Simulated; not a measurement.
# Sr3V2O8, r2SCAN +U: a self-consistent calculation at fixed positions

Program: an electronic-structure code (development build), plane waves with its own PAW datasets. The cell is strained, with displaced atoms. It was generated, and needn't be a real material.

## Input

Lengths are in Å, energies in eV and positions fractional. Keys for the starting density, mixing and convergence are left out.

```yaml
crystal:
  lattice:
    - [2.90860291, 1.59974164, 6.92536496]
    - [-2.87955584, 1.60590683, 6.91168606]
    - [0.01986276, -3.36692336, 6.95758735]
  atoms:
    - { symbol: Sr, position: [0.99803369, 0.00138618, 0.0020726] }
    - { symbol: Sr, position: [0.79998648, 0.7941796, 0.79718126] }
    - { symbol: Sr, position: [0.20415308, 0.20128727, 0.20199025] }
    - { symbol: V, position: [0.5946456, 0.59147058, 0.59567247] }
    - { symbol: V, position: [0.40480382, 0.40632597, 0.40278252] }
    - { symbol: O, position: [0.67598553, 0.67453648, 0.6734142] }
    - { symbol: O, position: [0.32489127, 0.32485107, 0.32728901] }
    - { symbol: O, position: [0.727358, 0.24975665, 0.72177153] }
    - { symbol: O, position: [0.72586027, 0.72123627, 0.2502148] }
    - { symbol: O, position: [0.2489625, 0.7277329, 0.72407857] }
    - { symbol: O, position: [0.2696401, 0.75450728, 0.27604919] }
    - { symbol: O, position: [0.75770031, 0.27033631, 0.27102033] }
    - { symbol: O, position: [0.27260564, 0.27537023, 0.75389613] }
kpoints:
  mp_grid: { grid: [4, 4, 4], shift: [0.5, 0.5, 0.5] }
magnetization:
  spin_polarized: false
scf:
  occupations: { method: gaussian, width: 0.0335 }
  lower_state_search: "off"
hamiltonian:
  pseudopotentials: { kind: paw }
  xc: r2scan
  hubbard:
    projectors: all-electron-ortho-atomic
    sites: [{ species: V, l: d, u_eff: 4.18 }]
basis:
  ecutwfc: 500
```

## Result

- Free energy: -21058.1590 eV per cell, -1619.8584 eV per atom (its zero depends on the PAW datasets)
- Energy extrapolated to zero smearing: -21058.1590 eV per cell
- Valence electrons: 104
- k-points at the start of the run: 32
- Spin: not polarised

Electrons near each atom are the smooth valence density's integral over a sphere (radii in Å: Sr 1.40, V 1.40, O 0.95). The spheres may overlap, only waves up to 11 Å⁻¹ are summed, and the values aren't ionic charges.

| Atom | Electrons |
|---|---|
| Sr 1 | 7.93 |
| Sr 2 | 7.94 |
| Sr 3 | 7.94 |
| V 4 | 15.26 |
| V 5 | 15.03 |
| O 6 | 5.75 |
| O 7 | 5.78 |
| O 8 | 5.79 |
| O 9 | 5.77 |
| O 10 | 5.77 |
| O 11 | 5.76 |
| O 12 | 5.74 |
| O 13 | 5.74 |

Eigenvalues of the Hubbard occupation matrices (for one spin):

- V 4 3d: 0.28 0.28 0.35 0.36 0.36
- V 5 3d: 0.28 0.28 0.35 0.35 0.36

Long-wave Fourier components of the smooth valence density, as its integral over the cell times exp(-iG·r), in electrons:

| h k l | d, Å | Re | Im |
|---|---|---|---|
| 1 1 1 | 6.931 | 0.90 | -0.14 |
| 1 0 0 | 4.855 | -13.9 | 0.01 |
| 0 1 0 | 4.854 | -14.6 | -0.14 |
| 0 0 1 | 4.850 | -14.6 | -0.17 |
| 1 0 1 | 4.532 | 7.80 | -0.14 |
| 0 1 1 | 4.511 | 7.87 | -0.58 |
| 1 1 0 | 4.457 | 8.12 | -0.30 |
| 1 1 2 | 3.620 | -15.3 | -0.64 |
| 2 1 1 | 3.596 | -15.1 | -0.56 |
| 1 2 1 | 3.585 | -14.8 | -0.55 |
| 2 2 2 | 3.465 | -22.9 | -0.68 |
| 2 1 2 | 3.218 | 21.7 | 0.42 |
| 1 2 2 | 3.203 | 21.0 | 0.62 |
| 2 2 1 | 3.165 | 21.7 | 0.57 |

This state isn't known to be the ground state.
